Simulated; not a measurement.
# Ir2O8W2, PBE with spin-orbit coupling: a self-consistent calculation at fixed positions

Program: an electronic-structure code (development build), plane waves with its own PAW datasets. The cell is a known structure type with other elements put in, at an estimated volume. It was generated, and needn't be a real material.

## Input

Lengths are in Å, energies in eV and positions fractional. Keys for the starting density, mixing and convergence are left out.

```yaml
crystal:
  lattice:
    - [4.654157, 0.0, 0.0]
    - [0.0, 5.72824, 0.0]
    - [-0.002601, 0.0, 4.965432]
  atoms:
    - { symbol: Ir, position: [0.5, 0.6616, 0.25] }
    - { symbol: Ir, position: [0.5, 0.3384, 0.75] }
    - { symbol: O, position: [0.2241, 0.1105, 0.9204] }
    - { symbol: O, position: [0.7759, 0.1105, 0.5796] }
    - { symbol: O, position: [0.7759, 0.8895, 0.0796] }
    - { symbol: O, position: [0.2241, 0.8895, 0.4204] }
    - { symbol: O, position: [0.2644, 0.3772, 0.3953] }
    - { symbol: O, position: [0.7356, 0.3772, 0.1047] }
    - { symbol: O, position: [0.7356, 0.6228, 0.6047] }
    - { symbol: O, position: [0.2644, 0.6228, 0.8953] }
    - { symbol: W, position: [0.0, 0.1786, 0.25] }
    - { symbol: W, position: [0.0, 0.8214, 0.75] }
kpoints:
  mp_grid: { grid: [4, 3, 4], shift: [0.5, 0.0, 0.0] }
magnetization:
  noncollinear: true
  spin_orbit: true
scf:
  occupations: { method: fermi_dirac, width: 0.0607 }
hamiltonian:
  pseudopotentials: { kind: paw_fr }
  xc: pbe
basis:
  ecutwfc: 420
```

## Result

- Free energy: -49288.3113 eV per cell, -4107.3593 eV per atom (its zero depends on the PAW datasets)
- Energy extrapolated to zero smearing: -49288.2839 eV per cell
- Valence electrons: 110
- k-points at the start of the run: 16
- Spin: spinor wavefunctions, with every site's spin moment under 0.01 μB

Electrons near each atom are the smooth valence density's integral over a sphere (radii in Å: Ir 1.40, O 0.95, W 1.40). The spheres may overlap, only waves up to 11 Å⁻¹ are summed, and the values aren't ionic charges.

| Atom | Electrons |
|---|---|
| Ir 1 | 16.22 |
| Ir 2 | 16.22 |
| O 3 | 5.78 |
| O 4 | 5.78 |
| O 5 | 5.78 |
| O 6 | 5.78 |
| O 7 | 5.82 |
| O 8 | 5.82 |
| O 9 | 5.82 |
| O 10 | 5.82 |
| W 11 | 13.37 |
| W 12 | 13.37 |

Long-wave Fourier components of the smooth valence density, as its integral over the cell times exp(-iG·r), in electrons:

| h k l | d, Å | Re | Im |
|---|---|---|---|
| 0 1 0 | 5.728 | -4.11 | 0.00 |
| 1 0 0 | 4.654 | -4.58 | 0.00 |
| 0 1 1 | 3.752 | 1.76 | 0.00 |
| 0 1 -1 | 3.752 | -1.76 | 0.00 |
| 1 1 0 | 3.612 | 23.1 | 0.00 |
| 1 -1 0 | 3.612 | 23.1 | 0.00 |
| 1 1 -1 | 2.922 | 27.2 | 0.00 |
| 1 -1 -1 | 2.922 | -27.2 | 0.00 |
| 1 1 1 | 2.921 | -27.4 | 0.00 |
| 1 -1 1 | 2.921 | 27.4 | 0.00 |
| 0 2 0 | 2.864 | -13.3 | 0.00 |
| 0 0 2 | 2.483 | -15.2 | 0.00 |
| 0 2 1 | 2.481 | -6.62 | 0.00 |
| 0 2 -1 | 2.481 | 6.62 | 0.00 |

This state isn't known to be the ground state.
